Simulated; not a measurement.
# Pr2Mo2Ge6, PBE: a self-consistent calculation at fixed positions

Program: an electronic-structure code (development build), plane waves with its own PAW datasets. The cell is a known structure type with other elements put in, then strained and with its atoms displaced. It was generated, and needn't be a real material.

## Input

Lengths are in Å, energies in eV and positions fractional. Keys for the starting density, mixing and convergence are left out.

```yaml
crystal:
  lattice:
    - [3.190263, 5.403982, -0.012633]
    - [-3.146714, 5.378839, -0.137751]
    - [0.116201, -0.080637, 6.070815]
  atoms:
    - { symbol: Pr, position: [0.341452, 0.341326, 0.752767] }
    - { symbol: Pr, position: [0.669901, 0.661778, 0.249344] }
    - { symbol: Mo, position: [0.994056, 0.004861, 0.003024] }
    - { symbol: Mo, position: [0.012132, 0.986458, 0.499836] }
    - { symbol: Ge, position: [0.18856, 0.198019, 0.267415] }
    - { symbol: Ge, position: [0.807344, 0.387812, 0.745257] }
    - { symbol: Ge, position: [0.614698, 0.19319, 0.239777] }
    - { symbol: Ge, position: [0.80893, 0.804011, 0.744883] }
    - { symbol: Ge, position: [0.195853, 0.612507, 0.249313] }
    - { symbol: Ge, position: [0.397289, 0.807177, 0.737891] }
kpoints:
  mp_grid: { grid: [4, 4, 3], shift: [0.0, 0.5, 0.5] }
magnetization:
  spin_polarized: false
scf:
  occupations: { method: fermi_dirac }
  lower_state_search: "off"
hamiltonian:
  pseudopotentials: { kind: paw }
  xc: pbe
basis:
  ecutwfc: 420
```

## Result

- Free energy: -49554.1284 eV per cell, -4955.4128 eV per atom (its zero depends on the PAW datasets)
- Energy extrapolated to zero smearing: -49553.6663 eV per cell
- Valence electrons: 138
- k-points at the start of the run: 24
- Spin: not polarised

Electrons near each atom are the smooth valence density's integral over a sphere (radii in Å: Pr 1.40, Mo 1.40, Ge 1.40). The spheres may overlap, only waves up to 11 Å⁻¹ are summed, and the values aren't ionic charges.

| Atom | Electrons |
|---|---|
| Pr 1 | 10.42 |
| Pr 2 | 10.42 |
| Mo 3 | 12.72 |
| Mo 4 | 12.79 |
| Ge 5 | 13.09 |
| Ge 6 | 13.08 |
| Ge 7 | 13.08 |
| Ge 8 | 13.14 |
| Ge 9 | 13.13 |
| Ge 10 | 13.09 |

Long-wave Fourier components of the smooth valence density, as its integral over the cell times exp(-iG·r), in electrons:

| h k l | d, Å | Re | Im |
|---|---|---|---|
| 0 0 1 | 6.066 | -2.03 | -0.20 |
| 1 0 0 | 5.482 | 11.5 | 0.62 |
| 0 1 0 | 5.440 | 10.6 | 0.69 |
| 1 1 0 | 5.390 | 12.1 | 0.16 |
| 0 1 -1 | 4.149 | 13.7 | -1.51 |
| 1 0 1 | 4.108 | -14.7 | 1.34 |
| 1 1 -1 | 4.085 | -12.4 | 3.17 |
| 1 0 -1 | 4.027 | 13.5 | 3.62 |
| 1 1 1 | 3.975 | 14.6 | 1.79 |
| 0 1 1 | 3.958 | -14.6 | -1.81 |
| 1 -1 0 | 3.167 | 13.4 | 0.00 |
| 2 1 0 | 3.137 | 13.2 | -0.44 |
| 1 2 0 | 3.114 | 12.8 | -0.58 |
| 0 0 2 | 3.033 | -53.5 | -2.04 |

This state isn't known to be the ground state.
